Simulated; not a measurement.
# Co2MoB4, PBE: a self-consistent calculation at fixed positions

Program: an electronic-structure code (development build), plane waves with its own PAW datasets. The cell matches entry 1511696 of the Crystallography Open Database, at 1.030 times its volume per atom.

## Input

Lengths are in Å, energies in eV and positions fractional. Keys for the starting density, mixing and convergence are left out.

```yaml
crystal:
  lattice:
    - [-1.55497655, 6.34818293, 1.52416994]
    - [1.55497655, -6.34818293, 1.52416994]
    - [1.55497655, 6.34818293, -1.52416994]
  atoms:
    - { symbol: Co, position: [0.18, 0.0, 0.18] }
    - { symbol: Co, position: [0.82, 0.0, 0.82] }
    - { symbol: Mo, position: [0.5, 0.5, 0.0] }
    - { symbol: B, position: [0.375, 0.0, 0.375] }
    - { symbol: B, position: [0.625, 0.0, 0.625] }
    - { symbol: B, position: [0.944, 0.5, 0.444] }
    - { symbol: B, position: [0.056, 0.5, 0.556] }
kpoints:
  mp_grid: { grid: [6, 8, 6], shift: [0.5, 0.5, 0.0] }
magnetization:
  spin_polarized: false
scf:
  occupations: { method: fermi_dirac }
hamiltonian:
  pseudopotentials: { kind: paw }
  xc: pbe
basis:
  ecutwfc: 420
```

## Result

- Free energy: -15831.9465 eV per cell, -2261.7066 eV per atom (its zero depends on the PAW datasets)
- Energy extrapolated to zero smearing: -15831.8847 eV per cell
- Valence electrons: 60
- k-points at the start of the run: 144
- Spin: not polarised

Electrons near each atom are the smooth valence density's integral over a sphere (radii in Å: Co 1.39, Mo 1.40, B 1.15). The spheres may overlap, only waves up to 11 Å⁻¹ are summed, and the values aren't ionic charges.

| Atom | Electrons |
|---|---|
| Co 1 | 16.86 |
| Co 2 | 16.86 |
| Mo 3 | 13.50 |
| B 4 | 3.28 |
| B 5 | 3.28 |
| B 6 | 4.01 |
| B 7 | 4.01 |

Long-wave Fourier components of the smooth valence density, as its integral over the cell times exp(-iG·r), in electrons:

| h k l | d, Å | Re | Im |
|---|---|---|---|
| 1 -1 1 | 6.348 | -4.21 | 0.00 |
| 2 -2 2 | 3.174 | 0.80 | 0.00 |
| 0 0 1 | 3.021 | 13.8 | 0.00 |
| 1 -1 0 | 3.021 | 13.8 | 0.00 |
| 0 1 -1 | 2.964 | 3.80 | 0.00 |
| 1 0 0 | 2.964 | 3.80 | 0.00 |
| 1 -1 2 | 2.506 | -15.5 | 0.00 |
| 2 -2 1 | 2.506 | -15.5 | 0.00 |
| 1 -2 2 | 2.474 | -25.5 | 0.00 |
| 2 -1 1 | 2.474 | -25.5 | 0.00 |
| 0 1 0 | 2.177 | 15.2 | 0.00 |
| 1 0 -1 | 2.177 | 15.2 | 0.00 |
| 3 -3 3 | 2.116 | 21.7 | 0.00 |
| 0 1 -2 | 2.059 | -18.0 | 0.00 |

This state isn't known to be the ground state.
